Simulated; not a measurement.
# Pt2I2, a composed functional: a self-consistent calculation at fixed positions

Program: an electronic-structure code (development build), plane waves with its own PAW datasets. The cell is disordered. It was generated, and needn't be a real material.

## Input

Lengths are in Å, energies in eV and positions fractional. Keys for the starting density, mixing and convergence are left out.

```yaml
crystal:
  lattice:
    - [4.458809, -0.76422, -0.260207]
    - [0.534289, 5.73138, -0.110626]
    - [-0.577369, -0.495317, 5.70273]
  atoms:
    - { symbol: Pt, position: [0.743515, 0.298394, 0.426933] }
    - { symbol: Pt, position: [0.41017, 0.471958, 0.894156] }
    - { symbol: I, position: [0.184933, 0.952429, 0.729886] }
    - { symbol: I, position: [0.966067, 0.784927, 0.197213] }
kpoints:
  mp_grid: { grid: [4, 3, 3], shift: [0.5, 0.5, 0.5] }
magnetization:
  spin_polarized: false
scf:
  occupations: { method: fermi_dirac }
  lower_state_search: "off"
hamiltonian:
  pseudopotentials: { kind: paw }
  xc: { exchange: r2scan, correlation: pbesol }
basis:
  ecutwfc: 500
```

## Result

- Free energy: -40169.8658 eV per cell, -10042.4665 eV per atom (its zero depends on the PAW datasets)
- Energy extrapolated to zero smearing: -40169.7701 eV per cell
- Valence electrons: 70
- k-points at the start of the run: 18
- Spin: not polarised

Electrons near each atom are the smooth valence density's integral over a sphere (radii in Å: Pt 1.40, I 1.40). The spheres may overlap, only waves up to 11 Å⁻¹ are summed, and the values aren't ionic charges.

| Atom | Electrons |
|---|---|
| Pt 1 | 16.48 |
| Pt 2 | 16.50 |
| I 3 | 14.92 |
| I 4 | 14.91 |

Long-wave Fourier components of the smooth valence density, as its integral over the cell times exp(-iG·r), in electrons:

| h k l | d, Å | Re | Im |
|---|---|---|---|
| 0 1 0 | 5.695 | -3.07 | 0.71 |
| 0 0 1 | 5.650 | 1.15 | 3.38 |
| 1 0 0 | 4.466 | 5.35 | -2.58 |
| 0 1 -1 | 4.291 | -11.3 | 10.6 |
| 1 0 -1 | 3.794 | -28.1 | -2.00 |
| 0 1 1 | 3.779 | -3.65 | 15.3 |
| 1 -1 0 | 3.685 | 5.97 | -21.7 |
| 1 1 0 | 3.366 | 27.6 | 7.61 |
| 1 0 1 | 3.272 | 16.5 | -25.0 |
| 1 1 -1 | 3.166 | -15.9 | 6.12 |
| 1 -1 -1 | 3.149 | 22.1 | -3.18 |
| 1 -1 1 | 3.028 | 15.6 | 12.8 |
| 0 2 0 | 2.847 | 0.50 | 19.0 |
| 0 0 2 | 2.825 | -8.10 | 9.86 |

This state isn't known to be the ground state.
